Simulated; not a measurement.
# LuCu5, a composed functional: a self-consistent calculation at fixed positions

Program: an electronic-structure code (development build), plane waves with its own PAW datasets. The cell is disordered. It was generated, and needn't be a real material.

## Input

Lengths are in Å, energies in eV and positions fractional. Keys for the starting density, mixing and convergence are left out.

```yaml
crystal:
  lattice:
    - [3.911837, -0.731563, 0.33009]
    - [0.390846, 4.926216, -0.012458]
    - [-0.134402, -0.758066, 4.721748]
  atoms:
    - { symbol: Lu, position: [0.591645, 0.304979, 0.196556] }
    - { symbol: Cu, position: [0.14618, 0.462836, 0.882548] }
    - { symbol: Cu, position: [0.043438, 0.095163, 0.47192] }
    - { symbol: Cu, position: [0.008595, 0.926201, 0.970373] }
    - { symbol: Cu, position: [0.511234, 0.954337, 0.674936] }
    - { symbol: Cu, position: [0.106054, 0.620034, 0.446506] }
kpoints:
  mp_grid: { grid: [5, 4, 4], shift: [0.0, 0.0, 0.0] }
magnetization:
  spin_polarized: false
scf:
  occupations: { method: tetrahedron }
  lower_state_search: "off"
hamiltonian:
  pseudopotentials: { kind: paw }
  xc:
    exchange: { pbe: { weight: 1.0, kappa: 1.189, mu: 0.2372 } }
    correlation: pbesol
basis:
  ecutwfc: 420
```

## Result

- Free energy: -47986.8150 eV per cell, -7997.8025 eV per atom (its zero depends on the PAW datasets)
- Valence electrons: 120
- k-points at the start of the run: 42
- Spin: not polarised

Electrons near each atom are the smooth valence density's integral over a sphere (radii in Å: Lu 1.40, Cu 1.40). The spheres may overlap, only waves up to 11 Å⁻¹ are summed, and the values aren't ionic charges.

| Atom | Electrons |
|---|---|
| Lu 1 | 23.07 |
| Cu 2 | 18.65 |
| Cu 3 | 18.92 |
| Cu 4 | 18.70 |
| Cu 5 | 18.69 |
| Cu 6 | 18.76 |

Long-wave Fourier components of the smooth valence density, as the integral over the cell of the density times exp(-iG·r), in electrons:

| h k l | d, Å | Re | Im |
|---|---|---|---|
| 0 1 0 | 4.855 | 9.49 | -9.36 |
| 0 0 1 | 4.710 | -4.24 | 1.20 |
| 1 0 0 | 3.962 | 21.7 | -16.2 |
| 0 1 -1 | 3.678 | 9.31 | -18.5 |
| 1 -1 0 | 3.220 | -12.0 | -2.25 |
| 0 1 1 | 3.145 | -24.4 | 7.74 |
| 1 0 1 | 3.138 | 10.5 | 8.88 |
| 1 1 0 | 2.938 | 8.55 | 25.2 |
| 1 0 -1 | 2.936 | -13.8 | 2.65 |
| 1 -1 1 | 2.878 | -14.0 | -15.8 |
| 1 1 -1 | 2.544 | 0.52 | 42.2 |
| 1 -1 -1 | 2.482 | 36.4 | -0.39 |
| 1 1 1 | 2.445 | 14.7 | -14.9 |
| 0 2 0 | 2.427 | 24.4 | 7.78 |

This state isn't known to be the ground state.
